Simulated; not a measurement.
# Ba4Mn4S4Ge2, LDA: a self-consistent calculation at fixed positions

Program: an electronic-structure code (development build), plane waves with its own PAW datasets. The cell is a known structure type with other elements put in, then strained and with its atoms displaced. It was generated, and needn't be a real material.

## Input

Lengths are in Å, energies in eV and positions fractional. Keys for the starting density, mixing and convergence are left out.

```yaml
crystal:
  lattice:
    - [7.029605, -0.099568, 0.053098]
    - [-0.097796, 6.514413, 0.158416]
    - [-2.755145, 0.23399, 7.994204]
  atoms:
    - { symbol: Ba, position: [0.252051, 0.250294, 0.056327] }
    - { symbol: Ba, position: [0.75163, 0.747982, 0.939279] }
    - { symbol: Mn, position: [0.628592, 0.245298, 0.421685] }
    - { symbol: Mn, position: [0.385224, 0.750463, 0.58493] }
    - { symbol: S, position: [0.00081, 0.493408, 0.236167] }
    - { symbol: S, position: [0.992864, 0.991206, 0.764395] }
    - { symbol: S, position: [0.99772, 0.493967, 0.759455] }
    - { symbol: S, position: [0.006327, 0.006125, 0.239944] }
    - { symbol: Ge, position: [0.780167, 0.23495, 0.704265] }
    - { symbol: Ge, position: [0.219428, 0.748635, 0.302881] }
    - { symbol: Ba, position: [0.224047, 0.252022, 0.54613] }
    - { symbol: Ba, position: [0.78196, 0.741715, 0.44658] }
    - { symbol: Mn, position: [0.598156, 0.255422, 0.892081] }
    - { symbol: Mn, position: [0.395998, 0.753697, 0.115996] }
kpoints:
  mp_grid: { grid: [3, 3, 3], shift: [0.0, 0.0, 0.0] }
magnetization:
  spin_polarized: false
scf:
  occupations: { method: fermi_dirac }
  lower_state_search: "off"
hamiltonian:
  pseudopotentials: { kind: paw }
  xc: lda
basis:
  ecutwfc: 420
```

## Result

- Free energy: -50385.3612 eV per cell, -3598.9544 eV per atom (its zero depends on the PAW datasets)
- Energy extrapolated to zero smearing: -50384.6332 eV per cell
- Valence electrons: 152
- k-points at the start of the run: 14
- Spin: not polarised

Electrons near each atom are the smooth valence density's integral over a sphere (radii in Å: Ba 1.40, Mn 1.40, S 1.32, Ge 1.40). The spheres may overlap, only waves up to 11 Å⁻¹ are summed, and the values aren't ionic charges.

| Atom | Electrons |
|---|---|
| Ba 1 | 7.42 |
| Ba 2 | 7.42 |
| Mn 3 | 14.16 |
| Mn 4 | 14.15 |
| S 5 | 5.39 |
| S 6 | 5.43 |
| S 7 | 5.38 |
| S 8 | 5.38 |
| Ge 9 | 13.56 |
| Ge 10 | 13.52 |
| Ba 11 | 7.41 |
| Ba 12 | 7.41 |
| Mn 13 | 14.14 |
| Mn 14 | 14.15 |

Long-wave Fourier components of the smooth valence density, as its integral over the cell times exp(-iG·r), in electrons:

| h k l | d, Å | Re | Im |
|---|---|---|---|
| 0 0 1 | 8.008 | -9.81 | 0.00 |
| 1 0 0 | 6.663 | -13.9 | 0.48 |
| 0 1 0 | 6.507 | 0.77 | -0.26 |
| 1 0 -1 | 6.178 | 24.1 | 0.24 |
| 0 1 1 | 5.175 | 25.6 | -0.11 |
| 0 1 -1 | 4.933 | -26.1 | -1.23 |
| 1 -1 0 | 4.683 | -31.4 | 1.04 |
| 1 1 0 | 4.628 | 31.3 | 0.34 |
| 1 -1 -1 | 4.593 | 12.4 | -2.64 |
| 1 0 1 | 4.470 | -25.6 | -0.88 |
| 1 1 -1 | 4.375 | -9.19 | -0.17 |
| 1 0 -2 | 4.046 | -0.60 | -0.81 |
| 0 0 2 | 4.004 | -0.73 | 0.70 |
| 1 1 1 | 3.718 | -10.7 | 0.35 |

This state isn't known to be the ground state.
